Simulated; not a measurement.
# Li3LaBi2Ca2H2Br2, PBE: a self-consistent calculation at fixed positions

Program: an electronic-structure code (development build), plane waves with its own PAW datasets. The cell is a stack of two films. It was generated, and needn't be a real material.

## Input

Lengths are in Å, energies in eV and positions fractional. Keys for the starting density, mixing and convergence are left out.

```yaml
crystal:
  lattice:
    - [8.340929, -0.060812, 0.034816]
    - [-0.586888, -4.319425, -0.003176]
    - [0.034379, 0.001184, 8.593071]
  atoms:
    - { symbol: Li, position: [0.358752, 0.962255, 0.370911] }
    - { symbol: Li, position: [0.072971, 0.302924, 0.383355] }
    - { symbol: Li, position: [0.340919, 0.397116, 0.159011] }
    - { symbol: La, position: [0.696427, 0.616467, 0.391498] }
    - { symbol: Bi, position: [0.070862, 0.75985, 0.195609] }
    - { symbol: Bi, position: [0.586339, 0.077467, 0.085834] }
    - { symbol: Ca, position: [0.410846, 0.869328, 0.657927] }
    - { symbol: Ca, position: [0.129209, 0.376504, 0.846054] }
    - { symbol: H, position: [0.264186, 0.298825, 0.636161] }
    - { symbol: H, position: [0.258157, 0.860506, 0.848459] }
    - { symbol: Br, position: [0.937573, 0.83008, 0.677757] }
    - { symbol: Br, position: [0.585562, 0.333665, 0.848805] }
kpoints:
  mp_grid: { grid: [2, 4, 2], shift: [0.5, 0.0, 0.0] }
magnetization:
  spin_polarized: false
scf:
  occupations: { method: fermi_dirac }
hamiltonian:
  pseudopotentials: { kind: paw }
  xc: pbe
basis:
  ecutwfc: 420
```

## Result

- Free energy: -40892.5000 eV per cell, -3407.7083 eV per atom (its zero depends on the PAW datasets)
- Energy extrapolated to zero smearing: -40892.4092 eV per cell
- Valence electrons: 86
- k-points at the start of the run: 8
- Spin: not polarised

Electrons near each atom are the smooth valence density's integral over a sphere (radii in Å: Li 1.40, La 1.40, Bi 1.40, Ca 1.40, H 0.66, Br 1.40). The spheres may overlap, only waves up to 11 Å⁻¹ are summed, and the values aren't ionic charges.

| Atom | Electrons |
|---|---|
| Li 1 | 2.67 |
| Li 2 | 2.62 |
| Li 3 | 2.65 |
| La 4 | 8.13 |
| Bi 5 | 12.92 |
| Bi 6 | 13.05 |
| Ca 7 | 8.49 |
| Ca 8 | 8.38 |
| H 9 | 0.63 |
| H 10 | 0.66 |
| Br 11 | 6.08 |
| Br 12 | 6.30 |

Long-wave Fourier components of the smooth valence density, as its integral over the cell times exp(-iG·r), in electrons:

| h k l | d, Å | Re | Im |
|---|---|---|---|
| 0 0 1 | 8.593 | 7.65 | -4.91 |
| 1 0 0 | 8.273 | -4.33 | -3.34 |
| 1 0 1 | 5.984 | 2.40 | -4.54 |
| 1 0 -1 | 5.936 | -7.53 | 1.85 |
| 0 1 0 | 4.324 | 5.30 | 7.46 |
| 0 0 2 | 4.296 | -13.2 | -6.95 |
| 2 0 0 | 4.136 | 12.8 | -20.0 |
| 1 -1 0 | 4.050 | -11.5 | -9.22 |
| 0 1 -1 | 3.863 | -4.32 | -9.30 |
| 0 1 1 | 3.862 | 9.16 | -12.7 |
| 1 0 2 | 3.825 | -13.1 | 14.2 |
| 1 0 -2 | 3.800 | -9.30 | 4.80 |
| 2 0 1 | 3.739 | -5.18 | -17.2 |
| 2 0 -1 | 3.715 | 17.3 | -15.9 |

This state isn't known to be the ground state.
